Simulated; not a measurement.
# AuMg3Pt2Si2, LDA: a self-consistent calculation at fixed positions

Program: an electronic-structure code (development build), plane waves with its own PAW datasets. The cell is a crystal's, with a point defect. It was generated, and needn't be a real material.

## Input

Lengths are in Å, energies in eV and positions fractional. Keys for the starting density, mixing and convergence are left out.

```yaml
crystal:
  lattice:
    - [2.145273, 3.70347, 0.005752]
    - [-2.097429, 3.675847, 0.002166]
    - [0.0072, 0.009179, 8.506117]
  atoms:
    - { symbol: Au, position: [0.339736, 0.340958, 0.568169] }
    - { symbol: Mg, position: [0.668023, 0.66348, 0.083264] }
    - { symbol: Mg, position: [0.317052, 0.329485, 0.919391] }
    - { symbol: Mg, position: [0.673333, 0.674335, 0.424298] }
    - { symbol: Pt, position: [0.349002, 0.329785, 0.249544] }
    - { symbol: Pt, position: [0.65244, 0.671628, 0.747994] }
    - { symbol: Si, position: [0.984304, 0.992661, 0.257552] }
    - { symbol: Si, position: [0.003913, 0.002198, 0.753916] }
kpoints:
  mp_grid: { grid: [5, 5, 2], shift: [0.0, 0.0, 0.5] }
magnetization:
  spin_polarized: false
scf:
  occupations: { method: gaussian, width: 0.2235 }
  lower_state_search: "off"
hamiltonian:
  pseudopotentials: { kind: paw }
  xc: lda
basis:
  ecutwfc: 420
```

## Result

- Free energy: -44281.8839 eV per cell, -5535.2355 eV per atom (its zero depends on the PAW datasets)
- Energy extrapolated to zero smearing: -44281.8681 eV per cell
- Valence electrons: 93
- k-points at the start of the run: 25
- Spin: not polarised

Electrons near each atom are the smooth valence density's integral over a sphere (radii in Å: Au 1.40, Mg 1.40, Pt 1.40, Si 1.40). The spheres may overlap, only waves up to 11 Å⁻¹ are summed, and the values aren't ionic charges.

| Atom | Electrons |
|---|---|
| Au 1 | 17.96 |
| Mg 2 | 9.13 |
| Mg 3 | 9.14 |
| Mg 4 | 9.21 |
| Pt 5 | 17.28 |
| Pt 6 | 17.23 |
| Si 7 | 3.55 |
| Si 8 | 3.49 |

Long-wave Fourier components of the smooth valence density, as its integral over the cell times exp(-iG·r), in electrons:

| h k l | d, Å | Re | Im |
|---|---|---|---|
| 0 0 1 | 8.506 | -8.45 | 2.95 |
| 0 0 2 | 4.253 | -9.15 | -4.79 |
| 1 0 0 | 3.699 | -29.4 | -4.84 |
| 1 1 0 | 3.689 | -26.6 | 5.77 |
| 0 1 0 | 3.657 | -27.4 | -4.64 |
| 1 0 1 | 3.395 | -1.81 | 2.74 |
| 1 0 -1 | 3.389 | 8.84 | 4.36 |
| 1 1 1 | 3.387 | 9.77 | -6.34 |
| 1 1 -1 | 3.382 | -6.42 | -4.66 |
| 0 1 -1 | 3.360 | 9.99 | 4.60 |
| 0 1 1 | 3.360 | -4.17 | 2.54 |
| 0 0 3 | 2.835 | -3.71 | 3.89 |
| 1 0 2 | 2.794 | -0.16 | -0.29 |
| 1 1 2 | 2.790 | 0.16 | 2.89 |

This state isn't known to be the ground state.
